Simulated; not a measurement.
# Al4Au4, r2SCAN: a self-consistent calculation at fixed positions

Program: an electronic-structure code (development build), plane waves with its own PAW datasets. The cell is disordered. It was generated, and needn't be a real material.

## Input

Lengths are in Å, energies in eV and positions fractional. Keys for the starting density, mixing and convergence are left out.

```yaml
crystal:
  lattice:
    - [5.546635, -0.242667, 0.853156]
    - [0.338602, 5.427352, 0.307619]
    - [0.578597, 1.493664, 4.966366]
  atoms:
    - { symbol: Al, position: [0.380802, 0.499821, 0.238154] }
    - { symbol: Al, position: [0.752441, 0.752994, 0.254228] }
    - { symbol: Au, position: [0.828156, 0.371075, 0.039526] }
    - { symbol: Au, position: [0.47368, 0.433435, 0.739927] }
    - { symbol: Au, position: [0.939707, 0.281204, 0.543288] }
    - { symbol: Au, position: [0.05966, 0.78227, 0.564845] }
    - { symbol: Al, position: [0.17021, 0.006662, 0.005383] }
    - { symbol: Al, position: [0.596329, 0.879687, 0.793032] }
kpoints:
  mp_grid: { grid: [4, 4, 4], shift: [0.0, 0.0, 0.0] }
magnetization:
  spin_polarized: false
scf:
  occupations: { method: fermi_dirac, width: 0.0763 }
  lower_state_search: "off"
hamiltonian:
  pseudopotentials: { kind: paw }
  xc: r2scan
basis:
  ecutwfc: 500
```

## Result

- Free energy: -54815.7391 eV per cell, -6851.9674 eV per atom (its zero depends on the PAW datasets)
- Energy extrapolated to zero smearing: -54815.7111 eV per cell
- Valence electrons: 88
- k-points at the start of the run: 36
- Spin: not polarised

Electrons near each atom are the smooth valence density's integral over a sphere (radii in Å: Al 1.40, Au 1.40). The spheres may overlap, only waves up to 11 Å⁻¹ are summed, and the values aren't ionic charges.

| Atom | Electrons |
|---|---|
| Al 1 | 2.16 |
| Al 2 | 2.22 |
| Au 3 | 18.01 |
| Au 4 | 18.02 |
| Au 5 | 18.01 |
| Au 6 | 17.93 |
| Al 7 | 2.09 |
| Al 8 | 2.17 |

Long-wave Fourier components of the smooth valence density, as its integral over the cell times exp(-iG·r), in electrons:

| h k l | d, Å | Re | Im |
|---|---|---|---|
| 1 0 0 | 5.440 | 19.9 | 11.7 |
| 0 1 0 | 5.101 | -24.1 | -15.2 |
| 0 0 1 | 4.744 | -13.0 | 20.3 |
| 0 1 1 | 4.305 | -5.55 | -17.6 |
| 1 0 1 | 4.116 | -11.8 | 4.21 |
| 1 -1 0 | 3.842 | -7.76 | -8.42 |
| 1 1 1 | 3.700 | -16.5 | 1.78 |
| 1 1 0 | 3.610 | 24.6 | -7.71 |
| 1 0 -1 | 3.204 | -20.4 | 16.1 |
| 1 -1 -1 | 3.124 | -7.66 | -12.9 |
| 0 1 -1 | 2.991 | -7.97 | 0.36 |
| 1 -1 1 | 2.864 | 0.36 | 8.66 |
| 2 0 0 | 2.720 | 19.5 | 12.3 |
| 0 2 1 | 2.669 | 9.37 | 2.82 |

This state isn't known to be the ground state.
